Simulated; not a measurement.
# C2PtRb2, PBE: a self-consistent calculation at fixed positions

Program: an electronic-structure code (development build), plane waves with its own PAW datasets. The cell is strained, with displaced atoms. It was generated, and needn't be a real material.

## Input

Lengths are in Å, energies in eV and positions fractional. Keys for the starting density, mixing and convergence are left out.

```yaml
crystal:
  lattice:
    - [5.373932, -0.009006, 0.073855]
    - [-2.694765, 4.637761, -0.072019]
    - [0.07187, -0.039431, 5.254702]
  atoms:
    - { symbol: C, position: [0.017964, 0.003223, 0.377506] }
    - { symbol: C, position: [0.983089, 0.987636, 0.612111] }
    - { symbol: Pt, position: [0.008077, 0.019875, 0.986225] }
    - { symbol: Rb, position: [0.327621, 0.665434, 0.274357] }
    - { symbol: Rb, position: [0.674357, 0.33915, 0.729294] }
kpoints:
  mp_grid: { grid: [4, 4, 4], shift: [0.5, 0.5, 0.0] }
magnetization:
  spin_polarized: false
scf:
  occupations: { method: fermi_dirac, width: 0.0685 }
  lower_state_search: "off"
hamiltonian:
  pseudopotentials: { kind: paw }
  xc: pbe
basis:
  ecutwfc: 420
```

## Result

- Free energy: -19559.7478 eV per cell, -3911.9496 eV per atom (its zero depends on the PAW datasets)
- Energy extrapolated to zero smearing: -19559.7478 eV per cell
- Valence electrons: 44
- k-points at the start of the run: 32
- Spin: not polarised

Electrons near each atom are the smooth valence density's integral over a sphere (radii in Å: C 1.06, Pt 1.40, Rb 1.40). The spheres may overlap, only waves up to 11 Å⁻¹ are summed, and the values aren't ionic charges.

| Atom | Electrons |
|---|---|
| C 1 | 4.33 |
| C 2 | 4.40 |
| Pt 3 | 17.21 |
| Rb 4 | 7.47 |
| Rb 5 | 7.48 |

Long-wave Fourier components of the smooth valence density, as its integral over the cell times exp(-iG·r), in electrons:

| h k l | d, Å | Re | Im |
|---|---|---|---|
| 0 0 1 | 5.253 | 8.28 | 1.17 |
| 1 -1 0 | 4.654 | 14.7 | 0.82 |
| 1 0 0 | 4.641 | 15.3 | -0.73 |
| 0 1 0 | 4.633 | 14.5 | -1.54 |
| 1 -1 1 | 3.539 | 17.3 | 1.97 |
| 1 0 1 | 3.506 | -0.19 | 0.46 |
| 0 1 -1 | 3.501 | 0.49 | -2.56 |
| 1 0 -1 | 3.451 | 17.8 | -1.50 |
| 0 1 1 | 3.449 | 17.1 | -0.97 |
| 1 -1 -1 | 3.430 | 0.84 | -0.05 |
| 2 -1 0 | 2.686 | 20.7 | 0.10 |
| 1 -2 0 | 2.681 | 20.5 | 1.82 |
| 1 1 0 | 2.674 | 20.4 | -1.72 |
| 0 0 2 | 2.626 | 3.25 | 1.85 |

This state isn't known to be the ground state.
